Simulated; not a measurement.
# Ge2Ti2Gd2, PBE: a self-consistent calculation at fixed positions

Program: an electronic-structure code (development build), plane waves with its own PAW datasets. The cell matches entry 1522056 of the Crystallography Open Database, at 1.002 times its volume per atom.

## Input

Lengths are in Å, energies in eV and positions fractional. Keys for the starting density, mixing and convergence are left out.

```yaml
crystal:
  lattice:
    - [-2.03366831, 2.03366831, 7.73144159]
    - [2.03366831, -2.03366831, 7.73144159]
    - [2.03366831, 2.03366831, -7.73144159]
  atoms:
    - { symbol: Ge, position: [0.1268, 0.1268, 0.0], spin: 0.0 }
    - { symbol: Ge, position: [0.8732, 0.8732, 0.0], spin: 0.0 }
    - { symbol: Ti, position: [0.5, 0.0, 0.5], spin: 1.0 }
    - { symbol: Ti, position: [0.0, 0.5, 0.5], spin: 1.0 }
    - { symbol: Gd, position: [0.3251, 0.3251, 0.0], spin: 7.0 }
    - { symbol: Gd, position: [0.6749, 0.6749, 0.0], spin: 7.0 }
kpoints:
  mp_grid: { grid: [5, 5, 6], shift: [0.5, 0.5, 0.5] }
magnetization:
  spin_polarized: true
scf:
  occupations: { method: gaussian, width: 0.0519 }
hamiltonian:
  pseudopotentials: { kind: paw }
  xc: pbe
basis:
  ecutwfc: 420
```

## Result

- Free energy: -32257.7748 eV per cell, -5376.2958 eV per atom (its zero depends on the PAW datasets)
- Energy extrapolated to zero smearing: -32257.7730 eV per cell
- Valence electrons: 88
- k-points at the start of the run: 45
- Spin: collinear
- Total spin moment of the cell: about 17.6 μB

Electrons near each atom are the smooth valence density's integral over a sphere (radii in Å: Ge 1.40, Ti 1.40, Gd 1.40). The spheres may overlap, only waves up to 11 Å⁻¹ are summed, and the values aren't ionic charges. The spin moments are the program's own, from other spheres that don't overlap.

| Atom | Electrons | Spin moment, μB |
|---|---|---|
| Ge 1 | 13.16 | -0.05 |
| Ge 2 | 13.16 | -0.05 |
| Ti 3 | 10.77 | 0.86 |
| Ti 4 | 10.77 | 0.86 |
| Gd 5 | 15.74 | 7.20 |
| Gd 6 | 15.74 | 7.20 |

Long-wave Fourier components of the smooth valence density, as its integral over the cell times exp(-iG·r), in electrons:

| h k l | d, Å | Re | Im |
|---|---|---|---|
| 1 1 -1 | 7.731 | 2.30 | 0.00 |
| 0 1 0 | 3.933 | 3.97 | 0.00 |
| 0 1 -1 | 3.933 | 3.97 | 0.00 |
| 1 0 0 | 3.933 | 3.97 | 0.00 |
| 1 0 -1 | 3.933 | 3.97 | 0.00 |
| 2 2 -2 | 3.866 | -12.7 | 0.00 |
| 1 2 -1 | 3.193 | 6.82 | 0.00 |
| 1 2 -2 | 3.193 | 6.83 | 0.00 |
| 2 1 -2 | 3.193 | 6.83 | 0.00 |
| 2 1 -1 | 3.193 | 6.82 | 0.00 |
| 0 0 1 | 2.876 | 25.0 | 0.00 |
| 1 -1 0 | 2.876 | 25.0 | 0.00 |
| 0 2 -1 | 2.696 | -24.7 | 0.00 |
| 1 1 0 | 2.696 | -24.7 | 0.00 |

This state isn't known to be the ground state.
